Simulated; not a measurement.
# Ga4Li4S8, PBE: a self-consistent calculation at fixed positions

Program: an electronic-structure code (development build), plane waves with its own PAW datasets. The cell is a slab in vacuum. It was generated, and needn't be a real material.

## Input

Lengths are in Å, energies in eV and positions fractional. Keys for the starting density, mixing and convergence are left out.

```yaml
crystal:
  lattice:
    - [6.469958, 0.0, 0.0]
    - [0.208592, -7.915608, 0.0]
    - [0.0, 0.0, 19.36673286]
  atoms:
    - { symbol: Ga, position: [0.619946, 0.86361, 0.43698978] }
    - { symbol: Ga, position: [0.124047, 0.120874, 0.38607665] }
    - { symbol: Ga, position: [0.128629, 0.359775, 0.56180051] }
    - { symbol: Ga, position: [0.619911, 0.624391, 0.61071652] }
    - { symbol: Li, position: [0.107785, 0.86777, 0.55895479] }
    - { symbol: Li, position: [0.609592, 0.111325, 0.61499564] }
    - { symbol: Li, position: [0.623799, 0.372852, 0.44223988] }
    - { symbol: Li, position: [0.117125, 0.61406, 0.38510969] }
    - { symbol: S, position: [0.991197, 0.879681, 0.43587235] }
    - { symbol: S, position: [0.479695, 0.121553, 0.39109203] }
    - { symbol: S, position: [0.480931, 0.37959, 0.56541259] }
    - { symbol: S, position: [0.996125, 0.600984, 0.61032431] }
    - { symbol: S, position: [0.506078, 0.634031, 0.38246558] }
    - { symbol: S, position: [0.000929, 0.359666, 0.44669053] }
    - { symbol: S, position: [0.006454, 0.126754, 0.61753442] }
    - { symbol: S, position: [0.497865, 0.854356, 0.55304165] }
kpoints:
  mp_grid: { grid: [3, 3, 1], shift: [0.5, 0.5, 0.0] }
magnetization:
  spin_polarized: false
scf:
  occupations: { method: fermi_dirac }
hamiltonian:
  pseudopotentials: { kind: paw }
  xc: pbe
basis:
  ecutwfc: 420
```

## Result

- Free energy: -23179.0128 eV per cell, -1448.6883 eV per atom (its zero depends on the PAW datasets)
- Energy extrapolated to zero smearing: -23178.9704 eV per cell
- Valence electrons: 112
- k-points at the start of the run: 5
- Spin: not polarised

Electrons near each atom are the smooth valence density's integral over a sphere (radii in Å: Ga 1.40, Li 1.40, S 1.32). The spheres may overlap, only waves up to 11 Å⁻¹ are summed, and the values aren't ionic charges.

| Atom | Electrons |
|---|---|
| Ga 1 | 12.09 |
| Ga 2 | 11.95 |
| Ga 3 | 12.21 |
| Ga 4 | 11.92 |
| Li 5 | 2.77 |
| Li 6 | 2.57 |
| Li 7 | 2.76 |
| Li 8 | 2.60 |
| S 9 | 5.31 |
| S 10 | 5.29 |
| S 11 | 5.35 |
| S 12 | 5.28 |
| S 13 | 5.29 |
| S 14 | 5.33 |
| S 15 | 5.26 |
| S 16 | 5.35 |

Long-wave Fourier components of the smooth valence density, as its integral over the cell times exp(-iG·r), in electrons:

| h k l | d, Å | Re | Im |
|---|---|---|---|
| 0 0 1 | 19.367 | -92.9 | -0.18 |
| 0 0 2 | 9.683 | 45.9 | 0.12 |
| 0 1 0 | 7.916 | -0.04 | -0.17 |
| 0 1 1 | 7.327 | -1.48 | -14.1 |
| 0 1 -1 | 7.327 | 1.75 | 14.2 |
| 1 0 0 | 6.468 | -0.46 | -1.54 |
| 0 0 3 | 6.456 | 5.61 | 0.23 |
| 1 0 1 | 6.135 | -4.31 | 2.02 |
| 1 0 -1 | 6.135 | 5.27 | 0.36 |
| 0 1 2 | 6.129 | 0.91 | 22.9 |
| 0 1 -2 | 6.129 | -1.59 | -22.6 |
| 1 0 2 | 5.378 | 4.30 | -0.98 |
| 1 0 -2 | 5.378 | -5.24 | 0.24 |
| 1 1 0 | 5.074 | -18.1 | -21.2 |

This state isn't known to be the ground state.
